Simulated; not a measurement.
# F6SnFe, r2SCAN +U: a self-consistent calculation at fixed positions

Program: an electronic-structure code (development build), plane waves with its own PAW datasets. The cell is a crystal's, with a point defect. It was generated, and needn't be a real material.

## Input

Lengths are in Å, energies in eV and positions fractional. Keys for the starting density, mixing and convergence are left out.

```yaml
crystal:
  lattice:
    - [5.329178, 0.033626, -0.000222]
    - [-2.635468, 4.557348, 0.141248]
    - [-2.655079, 1.65287, 4.817571]
  atoms:
    - { symbol: F, position: [0.40337, 0.979657, 0.239467] }
    - { symbol: F, position: [0.016886, 0.191675, 0.250588] }
    - { symbol: F, position: [0.809134, 0.588306, 0.240099] }
    - { symbol: F, position: [0.580834, 0.021624, 0.75669] }
    - { symbol: Sn, position: [0.982121, 0.80604, 0.746827] }
    - { symbol: F, position: [0.194388, 0.426539, 0.75536] }
    - { symbol: Fe, position: [0.501206, 0.488032, 0.505932], spin: 4.0 }
    - { symbol: F, position: [0.998822, 0.999557, 0.990842] }
kpoints:
  mp_grid: { grid: [4, 4, 4], shift: [0.0, 0.0, 0.5] }
magnetization:
  spin_polarized: true
scf:
  occupations: { method: fermi_dirac, width: 0.0433 }
hamiltonian:
  pseudopotentials: { kind: paw }
  xc: r2scan
  hubbard:
    projectors: all-electron-ortho-atomic
    sites: [{ species: Fe, l: d, u_eff: 4.96 }]
total_charge: 1
basis:
  ecutwfc: 500
```

## Result

- Free energy: -15374.8175 eV per cell, -1921.8522 eV per atom (its zero depends on the PAW datasets)
- Energy extrapolated to zero smearing: -15374.8147 eV per cell
- Valence electrons: 71
- k-points at the start of the run: 32
- Spin: collinear
- Total spin moment of the cell: about 7.0 μB

Electrons near each atom are the smooth valence density's integral over a sphere (radii in Å: F 0.96, Sn 1.40, Fe 1.40). The spheres may overlap, only waves up to 11 Å⁻¹ are summed, and the values aren't ionic charges. The spin moments are the program's own, from other spheres that don't overlap.

| Atom | Electrons | Spin moment, μB |
|---|---|---|
| F 1 | 6.44 | 0.55 |
| F 2 | 6.53 | 0.26 |
| F 3 | 6.46 | 0.53 |
| F 4 | 6.55 | 0.25 |
| Sn 5 | 11.77 | 0.04 |
| F 6 | 6.53 | 0.35 |
| Fe 7 | 14.38 | 3.94 |
| F 8 | 6.47 | 0.75 |

Eigenvalues of the Hubbard occupation matrices (spin up; spin down):

- Fe 7 3d: 0.99 0.99 0.99 1.00 1.00; 0.01 0.01 0.02 0.09 0.72

Long-wave Fourier components of the smooth valence density, as its integral over the cell times exp(-iG·r), in electrons:

| h k l | d, Å | Re | Im |
|---|---|---|---|
| 0 0 1 | 4.764 | -6.01 | 5.05 |
| 1 0 0 | 4.443 | 3.31 | 0.20 |
| 1 -1 -1 | 4.400 | -4.50 | -0.72 |
| 0 1 0 | 4.276 | 0.38 | 3.05 |
| 0 1 1 | 3.960 | 11.2 | 1.42 |
| 1 0 -1 | 3.832 | 14.4 | -2.71 |
| 1 -1 0 | 3.801 | 15.9 | -4.53 |
| 1 0 1 | 2.871 | 18.0 | 1.81 |
| 1 -1 -2 | 2.860 | 19.9 | 1.86 |
| 0 1 -1 | 2.734 | 21.2 | 0.35 |
| 2 -1 -1 | 2.664 | -0.57 | -2.92 |
| 1 1 0 | 2.658 | 2.60 | 2.96 |
| 1 -2 -1 | 2.630 | 0.41 | -0.15 |
| 0 1 2 | 2.493 | -9.46 | -1.58 |

This state isn't known to be the ground state.
